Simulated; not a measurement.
# Ir4Ga4, a composed functional: a self-consistent calculation at fixed positions

Program: an electronic-structure code (development build), plane waves with its own PAW datasets. The cell is a known structure type with other elements put in, at an estimated volume. It was generated, and needn't be a real material.

## Input

Lengths are in Å, energies in eV and positions fractional. Keys for the starting density, mixing and convergence are left out.

```yaml
crystal:
  lattice:
    - [4.934439, 0.0, 0.0]
    - [0.0, 4.934439, 0.0]
    - [0.0, 0.0, 4.934439]
  atoms:
    - { symbol: Ir, position: [0.3924, 0.3924, 0.3924] }
    - { symbol: Ir, position: [0.1076, 0.6076, 0.8924] }
    - { symbol: Ir, position: [0.8924, 0.1076, 0.6076] }
    - { symbol: Ir, position: [0.6076, 0.8924, 0.1076] }
    - { symbol: Ga, position: [0.09295, 0.09295, 0.09295] }
    - { symbol: Ga, position: [0.40705, 0.90705, 0.59295] }
    - { symbol: Ga, position: [0.59295, 0.40705, 0.90705] }
    - { symbol: Ga, position: [0.90705, 0.59295, 0.40705] }
kpoints:
  mp_grid: { grid: [4, 4, 4], shift: [0.0, 0.0, 0.0] }
magnetization:
  spin_polarized: false
scf:
  occupations: { method: fermi_dirac }
  lower_state_search: "off"
hamiltonian:
  pseudopotentials: { kind: paw }
  xc: { exchange: rpbe, correlation: lyp }
basis:
  ecutwfc: 420
```

## Result

- Free energy: -62895.6809 eV per cell, -7861.9601 eV per atom (its zero depends on the PAW datasets)
- Energy extrapolated to zero smearing: -62895.6269 eV per cell
- Valence electrons: 120
- k-points at the start of the run: 11
- Spin: not polarised

Electrons near each atom are the smooth valence density's integral over a sphere (radii in Å: Ir 1.40, Ga 1.40). The spheres may overlap, only waves up to 11 Å⁻¹ are summed, and the values aren't ionic charges.

| Atom | Electrons |
|---|---|
| Ir 1 | 16.03 |
| Ir 2 | 16.03 |
| Ir 3 | 16.03 |
| Ir 4 | 16.03 |
| Ga 5 | 12.43 |
| Ga 6 | 12.43 |
| Ga 7 | 12.43 |
| Ga 8 | 12.43 |

Long-wave Fourier components of the smooth valence density, as the integral over the cell of the density times exp(-iG·r), in electrons:

| h k l | d, Å | Re | Im |
|---|---|---|---|
| 0 1 1 | 3.489 | 0.00 | 4.23 |
| 0 1 -1 | 3.489 | 0.00 | 4.23 |
| 1 0 1 | 3.489 | 0.00 | 4.23 |
| 1 0 -1 | 3.489 | 0.00 | -4.23 |
| 1 1 0 | 3.489 | 0.00 | 4.23 |
| 1 -1 0 | 3.489 | 0.00 | 4.23 |
| 1 1 1 | 2.849 | 2.59 | 15.2 |
| 1 1 -1 | 2.849 | 2.59 | -15.2 |
| 1 -1 1 | 2.849 | 2.59 | -15.2 |
| 1 -1 -1 | 2.849 | 2.59 | 15.2 |
| 0 0 2 | 2.467 | 19.5 | 0.00 |
| 0 2 0 | 2.467 | 19.5 | 0.00 |
| 2 0 0 | 2.467 | 19.5 | 0.00 |
| 0 1 2 | 2.207 | 0.00 | -43.5 |

This state isn't known to be the ground state.
